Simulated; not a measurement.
# SnLiMgPd, PBE: a self-consistent calculation at fixed positions

Program: an electronic-structure code (development build), plane waves with its own PAW datasets. The cell is strained, with displaced atoms. It was generated, and needn't be a real material.

## Input

Lengths are in Å, energies in eV and positions fractional. Keys for the starting density, mixing and convergence are left out.

```yaml
crystal:
  lattice:
    - [-0.00085, 3.129494, 3.121215]
    - [3.130327, -0.004713, 3.125078]
    - [3.126214, 3.129244, -0.0006]
  atoms:
    - { symbol: Sn, position: [0.003061, 0.029107, 0.008566] }
    - { symbol: Li, position: [0.683552, 0.74014, 0.807288] }
    - { symbol: Mg, position: [0.452929, 0.50126, 0.511406] }
    - { symbol: Pd, position: [0.251371, 0.244612, 0.305444] }
kpoints:
  mp_grid: { grid: [5, 5, 5], shift: [0.0, 0.0, 0.5] }
magnetization:
  spin_polarized: false
scf:
  occupations: { method: fermi_dirac, width: 0.0725 }
  lower_state_search: "off"
hamiltonian:
  pseudopotentials: { kind: paw }
  xc: pbe
basis:
  ecutwfc: 420
```

## Result

- Free energy: -15127.1009 eV per cell, -3781.7752 eV per atom (its zero depends on the PAW datasets)
- Energy extrapolated to zero smearing: -15127.0927 eV per cell
- Valence electrons: 45
- k-points at the start of the run: 63
- Spin: not polarised

Electrons near each atom are the smooth valence density's integral over a sphere (radii in Å: Sn 1.40, Li 1.40, Mg 1.40, Pd 1.40). The spheres may overlap, only waves up to 11 Å⁻¹ are summed, and the values aren't ionic charges.

| Atom | Electrons |
|---|---|
| Sn 1 | 12.53 |
| Li 2 | 3.11 |
| Mg 3 | 9.27 |
| Pd 4 | 17.56 |

Long-wave Fourier components of the smooth valence density, as the integral over the cell of the density times exp(-iG·r), in electrons:

| h k l | d, Å | Re | Im |
|---|---|---|---|
| 0 1 0 | 3.617 | 1.92 | -12.9 |
| 1 0 0 | 3.611 | 1.09 | -13.8 |
| 0 0 1 | 3.610 | -2.05 | -10.5 |
| 1 1 1 | 3.610 | 6.13 | 6.44 |
| 1 0 1 | 3.132 | 2.29 | 5.12 |
| 0 1 1 | 3.129 | 2.14 | 1.76 |
| 1 1 0 | 3.123 | 1.47 | -0.84 |
| 1 -1 0 | 2.215 | 21.6 | 2.97 |
| 0 1 -1 | 2.213 | 21.2 | 3.43 |
| 1 1 2 | 2.212 | 19.7 | -6.55 |
| 1 2 1 | 2.212 | 20.9 | -3.38 |
| 2 1 1 | 2.210 | 20.3 | -0.58 |
| 1 0 -1 | 2.209 | 20.6 | 6.30 |
| 1 -1 1 | 1.890 | -3.21 | -5.50 |

This state isn't known to be the ground state.
